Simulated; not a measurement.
# As2Na4Be, RPBE: a self-consistent calculation at fixed positions

Program: an electronic-structure code (development build), plane waves with its own PAW datasets. The cell is a known structure type with other elements put in, then strained and with its atoms displaced. It was generated, and needn't be a real material.

## Input

Lengths are in Å, energies in eV and positions fractional. Keys for the starting density, mixing and convergence are left out.

```yaml
crystal:
  lattice:
    - [4.995956, 0.001649, 0.000559]
    - [-2.49655, 4.328891, 9.7e-05]
    - [-0.000115, -2.885823, 7.490466]
  atoms:
    - { symbol: As, position: [0.079936, 0.141475, 0.228477] }
    - { symbol: As, position: [0.883428, 0.827214, 0.758427] }
    - { symbol: Na, position: [0.394338, 0.767205, 0.135402] }
    - { symbol: Na, position: [0.604969, 0.243343, 0.876481] }
    - { symbol: Na, position: [0.207763, 0.423366, 0.632947] }
    - { symbol: Na, position: [0.800846, 0.584199, 0.375795] }
    - { symbol: Be, position: [0.005838, 0.000204, 0.996675] }
kpoints:
  mp_grid: { grid: [4, 5, 3], shift: [0.5, 0.0, 0.5] }
magnetization:
  spin_polarized: false
scf:
  occupations: { method: fermi_dirac }
  lower_state_search: "off"
hamiltonian:
  pseudopotentials: { kind: paw }
  xc: rpbe
basis:
  ecutwfc: 420
```

## Result

- Free energy: -15774.9624 eV per cell, -2253.5661 eV per atom (its zero depends on the PAW datasets)
- Energy extrapolated to zero smearing: -15774.9623 eV per cell
- Valence electrons: 68
- k-points at the start of the run: 30
- Spin: not polarised

Electrons near each atom are the smooth valence density's integral over a sphere (radii in Å: As 1.40, Na 1.40, Be 1.31). The spheres may overlap, only waves up to 11 Å⁻¹ are summed, and the values aren't ionic charges.

| Atom | Electrons |
|---|---|
| As 1 | 14.41 |
| As 2 | 14.37 |
| Na 3 | 8.28 |
| Na 4 | 8.27 |
| Na 5 | 8.27 |
| Na 6 | 8.27 |
| Be 7 | 3.57 |

Long-wave Fourier components of the smooth valence density, as its integral over the cell times exp(-iG·r), in electrons:

| h k l | d, Å | Re | Im |
|---|---|---|---|
| 0 0 1 | 7.491 | 4.22 | 0.05 |
| 0 1 -1 | 4.251 | 16.6 | 1.19 |
| 1 0 0 | 4.251 | 13.6 | 2.13 |
| 1 -1 0 | 4.248 | 17.2 | -0.02 |
| 0 1 0 | 4.040 | 2.46 | 1.57 |
| 1 0 -1 | 4.039 | 2.19 | 1.05 |
| 1 -1 1 | 4.037 | 0.36 | 0.98 |
| 0 0 2 | 3.745 | -23.3 | -1.76 |
| 1 0 1 | 3.429 | -17.0 | -1.61 |
| 0 1 -2 | 3.429 | -14.4 | -0.51 |
| 1 -1 -1 | 3.428 | -11.3 | -0.71 |
| 0 1 1 | 3.118 | 8.03 | -3.63 |
| 1 0 -2 | 3.117 | 7.92 | 0.54 |
| 1 -1 2 | 3.117 | 6.72 | -2.91 |

This state isn't known to be the ground state.
